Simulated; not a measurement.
# Ba4Al8, r2SCAN: a self-consistent calculation at fixed positions

Program: an electronic-structure code (development build), plane waves with its own PAW datasets. The cell is a known structure type with other elements put in, at an estimated volume. It was generated, and needn't be a real material.

## Input

Lengths are in Å, energies in eV and positions fractional. Keys for the starting density, mixing and convergence are left out.

```yaml
crystal:
  lattice:
    - [7.139909, 0.0, 0.0]
    - [0.0, 4.279235, 0.0]
    - [0.0, 0.0, 8.564163]
  atoms:
    - { symbol: Ba, position: [0.2491, 0.25, 0.1179] }
    - { symbol: Ba, position: [0.2509, 0.75, 0.6179] }
    - { symbol: Ba, position: [0.7491, 0.25, 0.3821] }
    - { symbol: Ba, position: [0.7509, 0.75, 0.8821] }
    - { symbol: Al, position: [0.1431, 0.25, 0.4299] }
    - { symbol: Al, position: [0.3569, 0.75, 0.9299] }
    - { symbol: Al, position: [0.6431, 0.25, 0.0701] }
    - { symbol: Al, position: [0.8569, 0.75, 0.5701] }
    - { symbol: Al, position: [0.0287, 0.25, 0.8293] }
    - { symbol: Al, position: [0.4713, 0.75, 0.3293] }
    - { symbol: Al, position: [0.5287, 0.25, 0.6707] }
    - { symbol: Al, position: [0.9713, 0.75, 0.1707] }
kpoints:
  mp_grid: { grid: [3, 4, 2], shift: [0.5, 0.5, 0.0] }
magnetization:
  spin_polarized: false
scf:
  occupations: { method: cold, width: 0.0641 }
  lower_state_search: "off"
hamiltonian:
  pseudopotentials: { kind: paw }
  xc: r2scan
basis:
  ecutwfc: 500
```

## Result

- Free energy: -28168.4152 eV per cell, -2347.3679 eV per atom (its zero depends on the PAW datasets)
- Energy extrapolated to zero smearing: -28168.4133 eV per cell
- Valence electrons: 64
- k-points at the start of the run: 8
- Spin: not polarised

Electrons near each atom are the smooth valence density's integral over a sphere (radii in Å: Ba 1.40, Al 1.40). The spheres may overlap, only waves up to 11 Å⁻¹ are summed, and the values aren't ionic charges.

| Atom | Electrons |
|---|---|
| Ba 1 | 7.77 |
| Ba 2 | 7.77 |
| Ba 3 | 7.77 |
| Ba 4 | 7.77 |
| Al 5 | 2.12 |
| Al 6 | 2.12 |
| Al 7 | 2.12 |
| Al 8 | 2.12 |
| Al 9 | 1.92 |
| Al 10 | 1.92 |
| Al 11 | 1.92 |
| Al 12 | 1.92 |

Long-wave Fourier components of the smooth valence density, as its integral over the cell times exp(-iG·r), in electrons:

| h k l | d, Å | Re | Im |
|---|---|---|---|
| 1 0 1 | 5.484 | -0.60 | 0.00 |
| 1 0 -1 | 5.484 | -0.60 | 0.00 |
| 0 0 2 | 4.282 | 2.59 | 0.00 |
| 0 1 1 | 3.828 | -11.7 | 0.00 |
| 0 1 -1 | 3.828 | 11.7 | 0.00 |
| 1 0 2 | 3.672 | -15.8 | 0.00 |
| 1 0 -2 | 3.672 | 15.8 | 0.00 |
| 2 0 0 | 3.570 | -15.6 | 0.00 |
| 1 1 1 | 3.374 | -10.4 | 0.00 |
| 1 1 -1 | 3.374 | -10.4 | 0.00 |
| 1 -1 1 | 3.374 | 10.4 | 0.00 |
| 1 -1 -1 | 3.374 | 10.4 | 0.00 |
| 2 0 1 | 3.295 | -0.46 | 0.00 |
| 2 0 -1 | 3.295 | 0.46 | 0.00 |

This state isn't known to be the ground state.
